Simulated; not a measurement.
# Rh2Sn2, HSE06 with spin-orbit coupling: a self-consistent calculation at fixed positions

Program: an electronic-structure code (development build), plane waves with its own PAW datasets. The cell is a known structure type with other elements put in, then strained and with its atoms displaced. It was generated, and needn't be a real material.

## Input

Lengths are in Å, energies in eV and positions fractional. Keys for the starting density, mixing and convergence are left out.

```yaml
crystal:
  lattice:
    - [1.953048, 3.425447, -0.029339]
    - [-1.911156, 3.401261, 0.000217]
    - [-0.041809, -0.023784, 5.492354]
  atoms:
    - { symbol: Rh, position: [0.00294, 0.98368, 0.020929] }
    - { symbol: Rh, position: [0.029313, 0.998339, 0.491037] }
    - { symbol: Sn, position: [0.327054, 0.330371, 0.270943] }
    - { symbol: Sn, position: [0.62767, 0.664224, 0.746879] }
kpoints:
  mp_grid: { grid: [3, 3, 2], shift: [0, 0, 0] }
magnetization:
  noncollinear: true
  spin_orbit: true
scf:
  occupations: { method: fermi_dirac, width: 0.0382 }
hamiltonian:
  pseudopotentials: { kind: paw_fr }
  xc: hse06
basis:
  ecutwfc: 420
```

## Result

The hybrid ran on the mesh above. Its free energy and density were then corrected to a 5×5×4 mesh, by adding the change that a PBE run showed between the two meshes.

- Free energy: -24862.0203 eV per cell, -6215.5051 eV per atom (its zero depends on the PAW datasets)
- Valence electrons: 62
- k-points at the start of the run: 10
- Spin: spinor wavefunctions, with every site's spin moment under 0.01 μB

Electrons near each atom are the smooth valence density's integral over a sphere (radii in Å: Rh 1.40, Sn 1.40). The spheres may overlap, only waves up to 11 Å⁻¹ are summed, and the values aren't ionic charges.

| Atom | Electrons |
|---|---|
| Rh 1 | 16.55 |
| Rh 2 | 16.75 |
| Sn 3 | 12.55 |
| Sn 4 | 12.42 |

Long-wave Fourier components of the smooth valence density, as the integral over the cell of the density times exp(-iG·r), in electrons:

| h k l | d, Å | Re | Im |
|---|---|---|---|
| 0 0 1 | 5.492 | -1.84 | -2.67 |
| 1 1 0 | 3.413 | 16.2 | -2.26 |
| 1 0 0 | 3.380 | 13.0 | -3.93 |
| 0 1 0 | 3.345 | 14.5 | 1.18 |
| 1 1 -1 | 2.910 | -13.5 | 1.70 |
| 1 0 -1 | 2.901 | 13.4 | 6.34 |
| 1 1 1 | 2.888 | 14.7 | 2.28 |
| 0 1 1 | 2.868 | -12.9 | -0.47 |
| 1 0 1 | 2.857 | -11.8 | -1.22 |
| 0 1 -1 | 2.845 | 13.6 | 3.88 |
| 0 0 2 | 2.746 | 4.65 | 0.20 |
| 1 0 -2 | 2.150 | 19.3 | 0.91 |
| 1 1 -2 | 2.148 | 20.1 | 2.11 |
| 0 1 2 | 2.132 | 21.6 | -0.93 |

This state isn't known to be the ground state.
